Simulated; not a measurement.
# Sr2NiCl6, ωPBEh: a self-consistent calculation at fixed positions

Program: an electronic-structure code (development build), plane waves with its own PAW datasets. The cell is a known structure type with other elements put in, at an estimated volume. It was generated, and needn't be a real material.

## Input

Lengths are in Å, energies in eV and positions fractional. Keys for the starting density, mixing and convergence are left out.

```yaml
crystal:
  lattice:
    - [0.0, 4.933061, 4.933061]
    - [4.933061, 0.0, 4.933061]
    - [4.933061, 4.933061, 0.0]
  atoms:
    - { symbol: Sr, position: [0.25, 0.25, 0.25] }
    - { symbol: Sr, position: [0.75, 0.75, 0.75] }
    - { symbol: Ni, position: [0.0, 0.0, 0.0] }
    - { symbol: Cl, position: [0.76, 0.24, 0.24] }
    - { symbol: Cl, position: [0.24, 0.76, 0.24] }
    - { symbol: Cl, position: [0.24, 0.76, 0.76] }
    - { symbol: Cl, position: [0.76, 0.24, 0.76] }
    - { symbol: Cl, position: [0.24, 0.24, 0.76] }
    - { symbol: Cl, position: [0.76, 0.76, 0.24] }
kpoints:
  mp_grid: { grid: [2, 2, 2], shift: [0, 0, 0] }
magnetization:
  spin_polarized: false
scf:
  occupations: { method: fermi_dirac }
hamiltonian:
  pseudopotentials: { kind: paw }
  xc: wpbeh
basis:
  ecutwfc: 420
```

## Result

The hybrid ran on the mesh above. Its free energy and density were then corrected to a 3×3×3 mesh, by adding the change that a PBE run showed between the two meshes.

- Free energy: -19430.1291 eV per cell, -2158.9032 eV per atom (its zero depends on the PAW datasets)
- Valence electrons: 80
- k-points at the start of the run: 3
- Spin: not polarised

Electrons near each atom are the smooth valence density's integral over a sphere (radii in Å: Sr 1.40, Ni 1.38, Cl 1.28). The spheres may overlap, only waves up to 11 Å⁻¹ are summed, and the values aren't ionic charges.

| Atom | Electrons |
|---|---|
| Sr 1 | 7.83 |
| Sr 2 | 7.83 |
| Ni 3 | 17.54 |
| Cl 4 | 6.22 |
| Cl 5 | 6.22 |
| Cl 6 | 6.22 |
| Cl 7 | 6.22 |
| Cl 8 | 6.22 |
| Cl 9 | 6.22 |

Long-wave Fourier components of the smooth valence density, as its integral over the cell times exp(-iG·r), in electrons:

| h k l | d, Å | Re | Im |
|---|---|---|---|
| 0 0 1 | 5.696 | 18.5 | 0.00 |
| 0 1 0 | 5.696 | 18.5 | 0.00 |
| 1 0 0 | 5.696 | 18.5 | 0.00 |
| 1 1 1 | 5.696 | 18.5 | 0.00 |
| 0 1 1 | 4.933 | 13.5 | 0.00 |
| 1 0 1 | 4.933 | 13.5 | 0.00 |
| 1 1 0 | 4.933 | 13.5 | 0.00 |
| 0 1 -1 | 3.488 | 16.6 | 0.00 |
| 1 0 -1 | 3.488 | 16.6 | 0.00 |
| 1 1 2 | 3.488 | 16.6 | 0.00 |
| 1 2 1 | 3.488 | 16.6 | 0.00 |
| 1 -1 0 | 3.488 | 16.6 | 0.00 |
| 2 1 1 | 3.488 | 16.6 | 0.00 |
| 0 1 2 | 2.975 | 13.0 | 0.00 |

This state isn't known to be the ground state.
